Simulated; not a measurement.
# V4CdGd, PBE +U: a self-consistent calculation at fixed positions

Program: an electronic-structure code (development build), plane waves with its own PAW datasets. The cell is a known structure type with other elements put in, at an estimated volume. It was generated, and needn't be a real material.

## Input

Lengths are in Å, energies in eV and positions fractional. Keys for the starting density, mixing and convergence are left out.

```yaml
crystal:
  lattice:
    - [0.0, 3.61751409, 3.61751409]
    - [3.61751409, 0.0, 3.61751409]
    - [3.61751409, 3.61751409, 0.0]
  atoms:
    - { symbol: V, position: [0.37413, 0.37413, 0.37413], spin: 2.0 }
    - { symbol: V, position: [0.87761, 0.37413, 0.37413], spin: -2.0 }
    - { symbol: V, position: [0.37413, 0.37413, 0.87761], spin: 2.0 }
    - { symbol: V, position: [0.37413, 0.87761, 0.37413], spin: -2.0 }
    - { symbol: Cd, position: [0.0, 0.0, 0.0] }
    - { symbol: Gd, position: [0.75, 0.75, 0.75], spin: 7.0 }
kpoints:
  mp_grid: { grid: [4, 4, 4], shift: [0.0, 0.0, 0.0] }
magnetization:
  spin_polarized: true
scf:
  occupations: { method: fermi_dirac, width: 0.068 }
hamiltonian:
  pseudopotentials: { kind: paw }
  xc: pbe
  hubbard:
    projectors: atomic
    sites:
      - { species: Gd, l: f, u_eff: 3.76 }
      - { species: V, l: d, u_eff: 3.17 }
basis:
  ecutwfc: 420
```

## Result

- Free energy: -29221.3786 eV per cell, -4870.2298 eV per atom (its zero depends on the PAW datasets)
- Energy extrapolated to zero smearing: -29221.3425 eV per cell
- Valence electrons: 90
- k-points at the start of the run: 18
- Spin: collinear
- Total spin moment of the cell: about 7.5 μB

Electrons near each atom are the smooth valence density's integral over a sphere (radii in Å: V 1.40, Cd 1.40, Gd 1.40). The spheres may overlap, only waves up to 11 Å⁻¹ are summed, and the values aren't ionic charges. The spin moments are the program's own, from other spheres that don't overlap.

| Atom | Electrons | Spin moment, μB |
|---|---|---|
| V 1 | 12.53 | 2.48 |
| V 2 | 12.53 | -2.43 |
| V 3 | 12.53 | 2.48 |
| V 4 | 12.53 | -2.43 |
| Cd 5 | 19.03 | 0.01 |
| Gd 6 | 16.05 | 7.11 |

Long-wave Fourier components of the smooth valence density, as its integral over the cell times exp(-iG·r), in electrons:

| h k l | d, Å | Re | Im |
|---|---|---|---|
| 0 1 0 | 4.177 | 1.88 | -1.46 |
| 1 0 0 | 4.177 | 1.88 | -1.46 |
| 1 1 1 | 4.177 | 1.87 | 1.47 |
| 0 0 1 | 4.177 | 1.87 | -1.47 |
| 1 1 0 | 3.618 | 2.59 | 0.00 |
| 0 1 1 | 3.618 | 2.61 | 0.00 |
| 1 0 1 | 3.618 | 2.61 | 0.00 |
| 1 -1 0 | 2.558 | 20.7 | 0.00 |
| 1 2 1 | 2.558 | 21.0 | 0.00 |
| 2 1 1 | 2.558 | 21.0 | 0.00 |
| 0 1 -1 | 2.558 | 21.0 | 0.00 |
| 1 0 -1 | 2.558 | 21.0 | 0.00 |
| 1 1 2 | 2.558 | 20.7 | 0.00 |
| 1 2 0 | 2.181 | 19.0 | -16.1 |

This state isn't known to be the ground state.
